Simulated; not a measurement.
# Sr8S7, r2SCAN: a self-consistent calculation at fixed positions

Program: an electronic-structure code (development build), plane waves with its own PAW datasets. The cell is a crystal's, with a point defect. It was generated, and needn't be a real material.

## Input

Lengths are in Å, energies in eV and positions fractional. Keys for the starting density, mixing and convergence are left out.

```yaml
crystal:
  lattice:
    - [0.0, 6.06761349, 6.06761349]
    - [6.06761349, 0.0, 6.06761349]
    - [6.06761349, 6.06761349, 0.0]
  atoms:
    - { symbol: Sr, position: [0.0, 0.0, 0.0] }
    - { symbol: Sr, position: [0.0, 0.0, 0.5], spin: 0.1667 }
    - { symbol: Sr, position: [0.0, 0.5, 0.0], spin: 0.1667 }
    - { symbol: Sr, position: [0.0, 0.5, 0.5], spin: 0.1667 }
    - { symbol: Sr, position: [0.5, 0.0, 0.0], spin: 0.1667 }
    - { symbol: Sr, position: [0.5, 0.0, 0.5], spin: 0.1667 }
    - { symbol: Sr, position: [0.5, 0.5, 0.0], spin: 0.1667 }
    - { symbol: Sr, position: [0.5, 0.5, 0.5] }
    - { symbol: S, position: [0.25, 0.25, 0.25] }
    - { symbol: S, position: [0.25, 0.25, 0.75] }
    - { symbol: S, position: [0.25, 0.75, 0.25] }
    - { symbol: S, position: [0.25, 0.75, 0.75] }
    - { symbol: S, position: [0.75, 0.25, 0.25] }
    - { symbol: S, position: [0.75, 0.25, 0.75] }
    - { symbol: S, position: [0.75, 0.75, 0.25] }
kpoints:
  mp_grid: { grid: [3, 3, 3], shift: [0.0, 0.0, 0.0] }
magnetization:
  spin_polarized: true
scf:
  occupations: { method: fermi_dirac }
hamiltonian:
  pseudopotentials: { kind: paw }
  xc: r2scan
basis:
  ecutwfc: 500
total_charge: 1
```

## Result

- Free energy: -34823.2430 eV per cell, -2321.5495 eV per atom (its zero depends on the PAW datasets)
- Energy extrapolated to zero smearing: -34823.2408 eV per cell
- Valence electrons: 121
- k-points at the start of the run: 4
- Spin: collinear
- Total spin moment of the cell: about 1.0 μB

Electrons near each atom are the smooth valence density's integral over a sphere (radii in Å: Sr 1.40, S 1.32). The spheres may overlap, only waves up to 11 Å⁻¹ are summed, and the values aren't ionic charges. The spin moments are the program's own, from other spheres that don't overlap.

| Atom | Electrons | Spin moment, μB |
|---|---|---|
| Sr 1 | 8.00 | 0.00 |
| Sr 2 | 7.98 | 0.02 |
| Sr 3 | 7.98 | 0.02 |
| Sr 4 | 7.98 | 0.02 |
| Sr 5 | 7.98 | 0.02 |
| Sr 6 | 7.98 | 0.02 |
| Sr 7 | 7.98 | 0.02 |
| Sr 8 | 8.00 | 0.00 |
| S 9 | 5.35 | 0.01 |
| S 10 | 5.36 | 0.01 |
| S 11 | 5.36 | 0.01 |
| S 12 | 5.36 | 0.01 |
| S 13 | 5.36 | 0.01 |
| S 14 | 5.36 | 0.01 |
| S 15 | 5.36 | 0.01 |

Long-wave Fourier components of the smooth valence density, as its integral over the cell times exp(-iG·r), in electrons:

| h k l | d, Å | Re | Im |
|---|---|---|---|
| 0 0 1 | 7.006 | 0.00 | -5.44 |
| 0 1 0 | 7.006 | 0.00 | -5.44 |
| 1 0 0 | 7.006 | 0.00 | -5.44 |
| 1 1 1 | 7.006 | 0.00 | 5.44 |
| 0 1 1 | 6.068 | 5.25 | 0.00 |
| 1 0 1 | 6.068 | 5.25 | 0.00 |
| 1 1 0 | 6.068 | 5.25 | 0.00 |
| 0 1 -1 | 4.290 | -4.19 | 0.00 |
| 1 0 -1 | 4.290 | -4.19 | 0.00 |
| 1 1 2 | 4.290 | -4.19 | 0.00 |
| 1 2 1 | 4.290 | -4.19 | 0.00 |
| 1 -1 0 | 4.290 | -4.19 | 0.00 |
| 2 1 1 | 4.290 | -4.19 | 0.00 |
| 0 1 2 | 3.659 | 0.00 | 3.55 |

This state isn't known to be the ground state.
